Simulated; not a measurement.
# Ti2Cl4, r2SCAN: a self-consistent calculation at fixed positions

Program: an electronic-structure code (development build), plane waves with its own PAW datasets. The cell is a known structure type with other elements put in, at an estimated volume. It was generated, and needn't be a real material.

## Input

Lengths are in Å, energies in eV and positions fractional. Keys for the starting density, mixing and convergence are left out.

```yaml
crystal:
  lattice:
    - [6.21623397, 0.0, 0.0]
    - [0.0, 6.21623397, 0.0]
    - [0.0, 0.0, 4.08625182]
  atoms:
    - { symbol: Ti, position: [0.0, 0.0, 0.0], spin: 1.0 }
    - { symbol: Ti, position: [0.5, 0.5, 0.5], spin: 1.0 }
    - { symbol: Cl, position: [0.304, 0.304, 0.0] }
    - { symbol: Cl, position: [0.696, 0.696, 0.0] }
    - { symbol: Cl, position: [0.804, 0.196, 0.5] }
    - { symbol: Cl, position: [0.196, 0.804, 0.5] }
kpoints:
  mp_grid: { grid: [3, 3, 5], shift: [0.5, 0.5, 0.0] }
magnetization:
  spin_polarized: true
scf:
  occupations: { method: fermi_dirac }
hamiltonian:
  pseudopotentials: { kind: paw }
  xc: r2scan
basis:
  ecutwfc: 500
```

## Result

- Free energy: -9352.9841 eV per cell, -1558.8307 eV per atom (its zero depends on the PAW datasets)
- Energy extrapolated to zero smearing: -9352.9802 eV per cell
- Valence electrons: 52
- k-points at the start of the run: 9
- Spin: collinear
- Total spin moment of the cell: about 4.0 μB

Electrons near each atom are the smooth valence density's integral over a sphere (radii in Å: Ti 1.40, Cl 1.28). The spheres may overlap, only waves up to 11 Å⁻¹ are summed, and the values aren't ionic charges. The spin moments are the program's own, from other spheres that don't overlap.

| Atom | Electrons | Spin moment, μB |
|---|---|---|
| Ti 1 | 10.49 | 1.65 |
| Ti 2 | 10.49 | 1.65 |
| Cl 3 | 6.24 | 0.00 |
| Cl 4 | 6.24 | 0.00 |
| Cl 5 | 6.24 | 0.00 |
| Cl 6 | 6.24 | 0.00 |

Long-wave Fourier components of the smooth valence density, as its integral over the cell times exp(-iG·r), in electrons:

| h k l | d, Å | Re | Im |
|---|---|---|---|
| 1 1 0 | 4.396 | 20.3 | 0.00 |
| 1 -1 0 | 4.396 | 20.3 | 0.00 |
| 0 1 1 | 3.415 | 10.3 | 0.00 |
| 0 1 -1 | 3.415 | 10.3 | 0.00 |
| 1 0 1 | 3.415 | 10.3 | 0.00 |
| 1 0 -1 | 3.415 | 10.3 | 0.00 |
| 0 2 0 | 3.108 | 3.60 | 0.00 |
| 2 0 0 | 3.108 | 3.60 | 0.00 |
| 1 1 1 | 2.993 | -12.4 | 0.00 |
| 1 1 -1 | 2.993 | -12.4 | 0.00 |
| 1 -1 1 | 2.993 | 12.4 | 0.00 |
| 1 -1 -1 | 2.993 | 12.4 | 0.00 |
| 1 2 0 | 2.780 | 7.41 | 0.00 |
| 1 -2 0 | 2.780 | -7.41 | 0.00 |

This state isn't known to be the ground state.
